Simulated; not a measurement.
# Ba2O6Ti2, r2SCAN +U: a self-consistent calculation at fixed positions

Program: an electronic-structure code (development build), plane waves with its own PAW datasets. The cell matches entry 4124842 of the Crystallography Open Database, at 1.037 times its volume per atom.

## Input

Lengths are in Å, energies in eV and positions fractional. Keys for the starting density, mixing and convergence are left out.

```yaml
crystal:
  lattice:
    - [4.08284192, 4.08284192, 0.0]
    - [0.0, 4.08284192, 4.08284192]
    - [4.08284192, 0.0, 4.08284192]
  atoms:
    - { symbol: Ba, position: [0.0, 0.0, 0.0] }
    - { symbol: Ba, position: [0.5, 0.5, 0.5] }
    - { symbol: O, position: [0.0, 0.5, 0.5] }
    - { symbol: O, position: [0.5, 0.0, 0.0] }
    - { symbol: O, position: [0.0, 0.5, 0.0] }
    - { symbol: O, position: [0.5, 0.0, 0.5] }
    - { symbol: O, position: [0.0, 0.0, 0.5] }
    - { symbol: O, position: [0.5, 0.5, 0.0] }
    - { symbol: Ti, position: [0.25, 0.25, 0.25] }
    - { symbol: Ti, position: [0.75, 0.75, 0.75] }
kpoints:
  mp_grid: { grid: [4, 4, 4], shift: [0.0, 0.0, 0.0] }
magnetization:
  spin_polarized: true
scf:
  occupations: { method: fermi_dirac }
hamiltonian:
  pseudopotentials: { kind: paw }
  xc: r2scan
  hubbard:
    projectors: all-electron-ortho-atomic
    sites: [{ species: Ti, l: d, u_eff: 5.35 }]
basis:
  ecutwfc: 500
```

## Result

- Free energy: -20358.4783 eV per cell, -2035.8478 eV per atom (its zero depends on the PAW datasets)
- Energy extrapolated to zero smearing: -20358.4783 eV per cell
- Valence electrons: 80
- k-points at the start of the run: 8
- Spin: collinear, with every site's spin moment under 0.01 μB

Electrons near each atom are the smooth valence density's integral over a sphere (radii in Å: Ba 1.40, O 0.95, Ti 1.40). The spheres may overlap, only waves up to 11 Å⁻¹ are summed, and the values aren't ionic charges.

| Atom | Electrons |
|---|---|
| Ba 1 | 7.40 |
| Ba 2 | 7.40 |
| O 3 | 5.73 |
| O 4 | 5.73 |
| O 5 | 5.73 |
| O 6 | 5.73 |
| O 7 | 5.73 |
| O 8 | 5.73 |
| Ti 9 | 11.19 |
| Ti 10 | 11.19 |

Long-wave Fourier components of the smooth valence density, as its integral over the cell times exp(-iG·r), in electrons:

| h k l | d, Å | Re | Im |
|---|---|---|---|
| 0 1 1 | 4.083 | -16.9 | 0.00 |
| 1 0 1 | 4.083 | -16.9 | 0.00 |
| 1 1 0 | 4.083 | -16.9 | 0.00 |
| 0 1 -1 | 2.887 | 11.0 | 0.00 |
| 1 0 -1 | 2.887 | 11.0 | 0.00 |
| 1 1 2 | 2.887 | 11.0 | 0.00 |
| 1 2 1 | 2.887 | 11.0 | 0.00 |
| 1 -1 0 | 2.887 | 11.0 | 0.00 |
| 2 1 1 | 2.887 | 11.0 | 0.00 |
| 0 0 2 | 2.357 | 14.9 | 0.00 |
| 0 2 0 | 2.357 | 14.9 | 0.00 |
| 2 0 0 | 2.357 | 14.9 | 0.00 |
| 2 2 2 | 2.357 | 14.9 | 0.00 |
| 0 2 2 | 2.041 | 30.6 | 0.00 |

This state isn't known to be the ground state.
